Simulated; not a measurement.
# Al3Y3Ge2Ni, r2SCAN: a self-consistent calculation at fixed positions

Program: an electronic-structure code (development build), plane waves with its own PAW datasets. The cell is strained, with displaced atoms. It was generated, and needn't be a real material.

## Input

Lengths are in Å, energies in eV and positions fractional. Keys for the starting density, mixing and convergence are left out.

```yaml
crystal:
  lattice:
    - [3.568734, 5.93014, -0.058476]
    - [-3.622398, 5.961123, 0.035713]
    - [-0.056346, -0.007862, 4.133174]
  atoms:
    - { symbol: Al, position: [0.232717, 0.787491, 0.446656] }
    - { symbol: Al, position: [0.803419, 0.996103, 0.595813] }
    - { symbol: Al, position: [0.956404, 0.279045, 0.48594] }
    - { symbol: "Y", position: [0.615471, 0.36401, 0.075521] }
    - { symbol: "Y", position: [0.393863, 0.998352, 0.911005] }
    - { symbol: "Y", position: [0.01269, 0.582642, 0.027436] }
    - { symbol: Ge, position: [0.356285, 0.28454, 0.565051] }
    - { symbol: Ge, position: [0.675408, 0.63735, 0.470707] }
    - { symbol: Ni, position: [0.954041, 0.020495, 0.02888] }
kpoints:
  mp_grid: { grid: [3, 3, 4], shift: [0.5, 0.0, 0.5] }
magnetization:
  spin_polarized: false
scf:
  occupations: { method: fermi_dirac }
  lower_state_search: "off"
hamiltonian:
  pseudopotentials: { kind: paw }
  xc: r2scan
basis:
  ecutwfc: 500
```

## Result

- Free energy: -27655.0530 eV per cell, -3072.7837 eV per atom (its zero depends on the PAW datasets)
- Energy extrapolated to zero smearing: -27654.9776 eV per cell
- Valence electrons: 88
- k-points at the start of the run: 18
- Spin: not polarised

Electrons near each atom are the smooth valence density's integral over a sphere (radii in Å: Al 1.40, Y 1.40, Ge 1.40, Ni 1.38). The spheres may overlap, only waves up to 11 Å⁻¹ are summed, and the values aren't ionic charges.

| Atom | Electrons |
|---|---|
| Al 1 | 2.07 |
| Al 2 | 2.44 |
| Al 3 | 2.30 |
| Y 4 | 9.12 |
| Y 5 | 9.07 |
| Y 6 | 8.90 |
| Ge 7 | 13.30 |
| Ge 8 | 13.25 |
| Ni 9 | 18.00 |

Long-wave Fourier components of the smooth valence density, as its integral over the cell times exp(-iG·r), in electrons:

| h k l | d, Å | Re | Im |
|---|---|---|---|
| 0 1 0 | 6.176 | 3.22 | -7.13 |
| 1 0 0 | 6.128 | 0.66 | 6.31 |
| 1 1 0 | 5.945 | 1.17 | 1.02 |
| 0 0 1 | 4.132 | 9.51 | -0.86 |
| 1 -1 0 | 3.595 | 21.8 | -12.8 |
| 1 2 0 | 3.484 | 28.3 | -4.32 |
| 0 1 1 | 3.468 | 22.5 | 2.96 |
| 1 0 -1 | 3.466 | 12.2 | 8.00 |
| 2 1 0 | 3.458 | 25.4 | 19.5 |
| 0 1 -1 | 3.402 | 14.9 | -5.41 |
| 1 1 -1 | 3.399 | 21.7 | 14.5 |
| 1 0 1 | 3.387 | 29.8 | -3.33 |
| 1 1 1 | 3.387 | 17.3 | -3.54 |
| 0 2 0 | 3.088 | 9.75 | -7.83 |

This state isn't known to be the ground state.
